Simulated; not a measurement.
# In2LiRu, PBE: a self-consistent calculation at fixed positions

Program: an electronic-structure code (development build), plane waves with its own PAW datasets. The cell is strained, with displaced atoms. It was generated, and needn't be a real material.

## Input

Lengths are in Å, energies in eV and positions fractional. Keys for the starting density, mixing and convergence are left out.

```yaml
crystal:
  lattice:
    - [-0.0122, 3.182133, 3.1752]
    - [3.189497, -0.025251, 3.188251]
    - [3.180243, 3.18593, -0.015997]
  atoms:
    - { symbol: In, position: [0.280049, 0.177101, 0.264148] }
    - { symbol: In, position: [0.703259, 0.806991, 0.757152] }
    - { symbol: Li, position: [0.966254, 0.025253, 0.967765] }
    - { symbol: Ru, position: [0.441619, 0.567471, 0.50583], spin: 2, spin_axis: [1.0, 0.0, 0.0] }
kpoints:
  mp_grid: { grid: [5, 5, 5], shift: [0.0, 0.0, 0.0] }
magnetization:
  noncollinear: true
  spin_orbit: false
  spin_spiral: { q: [0.0, 0.0, 0.0] }
scf:
  occupations: { method: methfessel_paxton, width: 0.2143 }
hamiltonian:
  pseudopotentials: { kind: paw }
  xc: pbe
basis:
  ecutwfc: 420
```

## Result

- Free energy: -17277.9742 eV per cell, -4319.4935 eV per atom (its zero depends on the PAW datasets)
- Energy extrapolated to zero smearing: -17277.9755 eV per cell
- Valence electrons: 45
- k-points at the start of the run: 63
- Spin: spinor wavefunctions, with every site's spin moment under 0.01 μB

Electrons near each atom are the smooth valence density's integral over a sphere (radii in Å: In 1.40, Li 1.40, Ru 1.40). The spheres may overlap, only waves up to 11 Å⁻¹ are summed, and the values aren't ionic charges.

| Atom | Electrons |
|---|---|
| In 1 | 11.89 |
| In 2 | 11.70 |
| Li 3 | 3.06 |
| Ru 4 | 15.39 |

Long-wave Fourier components of the smooth valence density, as its integral over the cell times exp(-iG·r), in electrons:

| h k l | d, Å | Re | Im |
|---|---|---|---|
| 0 1 0 | 3.705 | -1.34 | 4.83 |
| 0 0 1 | 3.690 | -9.76 | 0.89 |
| 1 0 0 | 3.684 | -12.8 | -3.90 |
| 1 1 1 | 3.666 | -11.9 | 1.54 |
| 1 0 1 | 3.196 | -3.90 | 4.38 |
| 0 1 1 | 3.191 | -3.62 | -4.26 |
| 1 1 0 | 3.190 | -3.43 | -2.11 |
| 0 1 -1 | 2.268 | 18.0 | -2.04 |
| 1 -1 0 | 2.266 | 15.2 | 5.55 |
| 1 0 -1 | 2.257 | 18.7 | 4.03 |
| 1 2 1 | 2.255 | 16.9 | -2.48 |
| 1 1 2 | 2.251 | 19.3 | -0.55 |
| 2 1 1 | 2.248 | 19.0 | 3.53 |
| 1 -1 1 | 1.935 | -8.33 | -2.57 |

This state isn't known to be the ground state.
